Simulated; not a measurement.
# InH2O, PBE: a self-consistent calculation at fixed positions

Program: an electronic-structure code (development build), plane waves with its own PAW datasets. The system is an isolated atom, molecule or cluster in a periodic box.

## Input

Lengths are in Å, energies in eV and positions fractional. Keys for the starting density, mixing and convergence are left out.

```yaml
crystal:
  lattice:
    - [10.861327, 0.0, 0.0]
    - [0.0, 10.861327, 0.0]
    - [0.0, 0.0, 10.861327]
  atoms:
    - { symbol: In, position: [0.5, 0.5, 0.5] }
    - { symbol: H, position: [0.660539559, 0.5, 0.5] }
    - { symbol: H, position: [0.419730221, 0.639031336, 0.5] }
    - { symbol: O, position: [0.410605972, 0.345165001, 0.5] }
kpoints:
  mp_grid: { grid: [1, 1, 1], shift: [0.0, 0.0, 0.0] }
magnetization:
  spin_polarized: false
scf:
  occupations: { method: fermi_dirac }
  lower_state_search: "off"
hamiltonian:
  pseudopotentials: { kind: paw }
  xc: pbe
total_charge: 1
basis:
  ecutwfc: 420
```

## Result

- Free energy: -6183.9543 eV per cell, -1545.9886 eV per atom (its zero depends on the PAW datasets)
- Energy extrapolated to zero smearing: -6183.8595 eV per cell
- Valence electrons: 20
- k-points at the start of the run: 1
- Spin: not polarised

Electrons near each atom are the smooth valence density's integral over a sphere (radii in Å: In 1.40, H 0.66, O 0.95). The spheres may overlap, only waves up to 11 Å⁻¹ are summed, and the values aren't ionic charges.

| Atom | Electrons |
|---|---|
| In 1 | 11.63 |
| H 2 | 0.54 |
| H 3 | 0.54 |
| O 4 | 5.27 |

Long-wave Fourier components of the smooth valence density, as its integral over the cell times exp(-iG·r), in electrons:

| h k l | d, Å | Re | Im |
|---|---|---|---|
| 0 0 1 | 10.861 | -19.3 | 0.00 |
| 0 1 0 | 10.861 | -16.4 | -4.22 |
| 1 0 0 | 10.861 | -17.9 | -2.83 |
| 0 1 1 | 7.680 | 15.8 | 4.09 |
| 0 1 -1 | 7.680 | 15.8 | 4.09 |
| 1 0 1 | 7.680 | 17.3 | 2.75 |
| 1 0 -1 | 7.680 | 17.3 | 2.75 |
| 1 1 0 | 7.680 | 12.6 | 4.71 |
| 1 -1 0 | 7.680 | 17.1 | -2.18 |
| 1 1 1 | 6.271 | -12.1 | -4.58 |
| 1 1 -1 | 6.271 | -12.1 | -4.58 |
| 1 -1 1 | 6.271 | -16.5 | 2.11 |
| 1 -1 -1 | 6.271 | -16.5 | 2.11 |
| 0 0 2 | 5.431 | 17.5 | 0.00 |

This state isn't known to be the ground state.
